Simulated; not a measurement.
# Zr2W4, PBE: a self-consistent calculation at fixed positions

Program: an electronic-structure code (development build), plane waves with its own PAW datasets. The cell is a known structure type with other elements put in, at an estimated volume. It was generated, and needn't be a real material.

## Input

Lengths are in Å, energies in eV and positions fractional. Keys for the starting density, mixing and convergence are left out.

```yaml
crystal:
  lattice:
    - [0.0, 3.71139317, 3.71139317]
    - [3.71139317, 0.0, 3.71139317]
    - [3.71139317, 3.71139317, 0.0]
  atoms:
    - { symbol: Zr, position: [0.0, 0.0, 0.0] }
    - { symbol: Zr, position: [0.25, 0.25, 0.25] }
    - { symbol: W, position: [0.625, 0.625, 0.625], spin: 1, spin_axis: [1.0, 0.0, 0.0] }
    - { symbol: W, position: [0.125, 0.625, 0.625], spin: 1, spin_axis: [-0.5, 0.86602, 0.0] }
    - { symbol: W, position: [0.625, 0.625, 0.125], spin: 1, spin_axis: [-0.49999, -0.86603, 0.0] }
    - { symbol: W, position: [0.625, 0.125, 0.625], spin: 1, spin_axis: [1.0, 1.0e-05, 0.0] }
kpoints:
  mp_grid: { grid: [4, 4, 4], shift: [0.0, 0.0, 0.0] }
magnetization:
  noncollinear: true
  spin_orbit: false
scf:
  occupations: { method: cold, width: 0.0288 }
hamiltonian:
  pseudopotentials: { kind: paw }
  xc: pbe
basis:
  ecutwfc: 420
```

## Result

- Free energy: -49907.2904 eV per cell, -8317.8817 eV per atom (its zero depends on the PAW datasets)
- Energy extrapolated to zero smearing: -49907.2904 eV per cell
- Valence electrons: 80
- k-points at the start of the run: 36
- Spin: spinor wavefunctions, with every site's spin moment under 0.01 μB

Electrons near each atom are the smooth valence density's integral over a sphere (radii in Å: Zr 1.40, W 1.40). The spheres may overlap, only waves up to 11 Å⁻¹ are summed, and the values aren't ionic charges.

| Atom | Electrons |
|---|---|
| Zr 1 | 10.15 |
| Zr 2 | 10.15 |
| W 3 | 12.92 |
| W 4 | 12.92 |
| W 5 | 12.92 |
| W 6 | 12.92 |

Long-wave Fourier components of the smooth valence density, as its integral over the cell times exp(-iG·r), in electrons:

| h k l | d, Å | Re | Im |
|---|---|---|---|
| 0 0 1 | 4.285 | -5.96 | 5.96 |
| 0 1 0 | 4.285 | -5.96 | 5.96 |
| 1 0 0 | 4.285 | -5.96 | 5.96 |
| 1 1 1 | 4.285 | -5.96 | -5.96 |
| 0 1 -1 | 2.624 | 9.98 | 0.00 |
| 1 0 -1 | 2.624 | 9.98 | 0.00 |
| 1 1 2 | 2.624 | 9.98 | 0.00 |
| 1 2 1 | 2.624 | 9.98 | 0.00 |
| 1 -1 0 | 2.624 | 9.98 | 0.00 |
| 2 1 1 | 2.624 | 9.98 | 0.00 |
| 0 1 2 | 2.238 | 10.6 | 10.6 |
| 0 2 1 | 2.238 | 10.6 | 10.6 |
| 1 0 2 | 2.238 | 10.6 | 10.6 |
| 1 1 -1 | 2.238 | 10.6 | -10.6 |

This state isn't known to be the ground state.
